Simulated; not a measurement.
# Ru2Si2Li, HSE06: a self-consistent calculation at fixed positions

Program: an electronic-structure code (development build), plane waves with its own PAW datasets. The cell is a known structure type with other elements put in, then strained and with its atoms displaced. It was generated, and needn't be a real material.

## Input

Lengths are in Å, energies in eV and positions fractional. Keys for the starting density, mixing and convergence are left out.

```yaml
crystal:
  lattice:
    - [-0.005985, 3.79725, -0.036581]
    - [3.802577, -0.005985, -0.002075]
    - [1.900827, 1.940247, -4.661064]
  atoms:
    - { symbol: Ru, position: [0.773761, 0.238462, 0.487667] }
    - { symbol: Ru, position: [0.248906, 0.756174, 0.492146] }
    - { symbol: Si, position: [0.339028, 0.342372, 0.273053] }
    - { symbol: Si, position: [0.655499, 0.619498, 0.760608] }
    - { symbol: Li, position: [0.04548, 0.010716, 0.995815] }
kpoints:
  mp_grid: { grid: [3, 3, 2], shift: [0, 0, 0] }
magnetization:
  spin_polarized: false
scf:
  occupations: { method: fermi_dirac }
hamiltonian:
  pseudopotentials: { kind: paw }
  xc: hse06
basis:
  ecutwfc: 420
```

## Result

The hybrid ran on the mesh above. Its free energy and density were then corrected to a 5×5×4 mesh, by adding the change that a PBE run showed between the two meshes.

- Free energy: -13238.0674 eV per cell, -2647.6135 eV per atom (its zero depends on the PAW datasets)
- Valence electrons: 43
- k-points at the start of the run: 10
- Spin: not polarised

Electrons near each atom are the smooth valence density's integral over a sphere (radii in Å: Ru 1.40, Si 1.40, Li 1.40). The spheres may overlap, only waves up to 11 Å⁻¹ are summed, and the values aren't ionic charges.

| Atom | Electrons |
|---|---|
| Ru 1 | 16.10 |
| Ru 2 | 16.09 |
| Si 3 | 5.38 |
| Si 4 | 4.44 |
| Li 5 | 2.77 |

Long-wave Fourier components of the smooth valence density, as its integral over the cell times exp(-iG·r), in electrons:

| h k l | d, Å | Re | Im |
|---|---|---|---|
| 0 0 1 | 4.641 | -23.6 | -1.57 |
| 1 0 1 | 3.538 | -2.13 | -0.28 |
| 0 1 1 | 3.520 | -1.90 | -0.23 |
| 0 1 0 | 3.517 | 1.24 | -0.39 |
| 1 0 0 | 3.491 | 2.02 | -0.76 |
| 1 -1 0 | 2.691 | -14.0 | 0.98 |
| 1 1 1 | 2.683 | -14.2 | -0.66 |
| 1 0 2 | 2.421 | 3.09 | -0.43 |
| 0 1 2 | 2.401 | 3.66 | 0.12 |
| 0 1 -1 | 2.399 | 1.78 | 0.04 |
| 1 0 -1 | 2.376 | 0.95 | -0.23 |
| 1 -1 1 | 2.341 | 16.2 | -0.70 |
| 1 1 2 | 2.337 | 16.3 | 0.54 |
| 0 0 2 | 2.321 | 15.2 | 2.07 |

This state isn't known to be the ground state.
